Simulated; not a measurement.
# Bi4Se4Te2, r2SCAN: a self-consistent calculation at fixed positions

Program: an electronic-structure code (development build), plane waves with its own PAW datasets. The cell is strained, with displaced atoms. It was generated, and needn't be a real material.

## Input

Lengths are in Å, energies in eV and positions fractional. Keys for the starting density, mixing and convergence are left out.

```yaml
crystal:
  lattice:
    - [6.365985, 3.605336, 0.086528]
    - [-2.122033, 3.605401, -0.000274]
    - [-2.021243, 1.259257, 9.590263]
  atoms:
    - { symbol: Bi, position: [0.2016, 0.413855, 0.201079] }
    - { symbol: Bi, position: [0.705148, 0.904606, 0.197506] }
    - { symbol: Bi, position: [0.309111, 0.089341, 0.803802] }
    - { symbol: Bi, position: [0.796253, 0.591128, 0.809497] }
    - { symbol: Se, position: [0.098054, 0.676777, 0.637063] }
    - { symbol: Se, position: [0.611261, 0.17123, 0.632238] }
    - { symbol: Se, position: [0.417972, 0.824426, 0.354929] }
    - { symbol: Se, position: [0.893851, 0.315134, 0.357823] }
    - { symbol: Te, position: [0.997411, 0.989648, 0.008254] }
    - { symbol: Te, position: [0.489092, 0.4828, 0.997077] }
kpoints:
  mp_grid: { grid: [3, 5, 2], shift: [0.5, 0.0, 0.0] }
magnetization:
  spin_polarized: false
scf:
  occupations: { method: fermi_dirac }
  lower_state_search: "off"
hamiltonian:
  pseudopotentials: { kind: paw }
  xc: r2scan
basis:
  ecutwfc: 500
```

## Result

- Free energy: -85548.7050 eV per cell, -8554.8705 eV per atom (its zero depends on the PAW datasets)
- Energy extrapolated to zero smearing: -85548.7040 eV per cell
- Valence electrons: 156
- k-points at the start of the run: 16
- Spin: not polarised

Electrons near each atom are the smooth valence density's integral over a sphere (radii in Å: Bi 1.40, Se 1.40, Te 1.40). The spheres may overlap, only waves up to 11 Å⁻¹ are summed, and the values aren't ionic charges.

| Atom | Electrons |
|---|---|
| Bi 1 | 12.70 |
| Bi 2 | 12.75 |
| Bi 3 | 12.69 |
| Bi 4 | 12.68 |
| Se 5 | 14.87 |
| Se 6 | 14.87 |
| Se 7 | 14.94 |
| Se 8 | 14.92 |
| Te 9 | 14.26 |
| Te 10 | 14.27 |

Long-wave Fourier components of the smooth valence density, as its integral over the cell times exp(-iG·r), in electrons:

| h k l | d, Å | Re | Im |
|---|---|---|---|
| 0 0 1 | 9.603 | 8.96 | -1.93 |
| 1 0 0 | 7.277 | -1.18 | 2.50 |
| 1 0 -1 | 6.109 | -0.50 | -1.70 |
| 1 0 1 | 5.533 | 0.85 | -2.19 |
| 0 0 2 | 4.801 | -19.2 | -0.15 |
| 1 0 -2 | 4.211 | 1.40 | 3.69 |
| 0 1 1 | 4.087 | -0.91 | -0.26 |
| 0 1 0 | 4.087 | 0.86 | 0.00 |
| 1 0 2 | 3.831 | -0.56 | -3.36 |
| 2 0 0 | 3.639 | 6.64 | 1.79 |
| 1 -1 -1 | 3.623 | 0.84 | -1.36 |
| 1 1 0 | 3.572 | 0.86 | 3.24 |
| 1 -1 0 | 3.555 | -11.6 | 1.11 |
| 2 0 -1 | 3.524 | -12.5 | 6.11 |

This state isn't known to be the ground state.
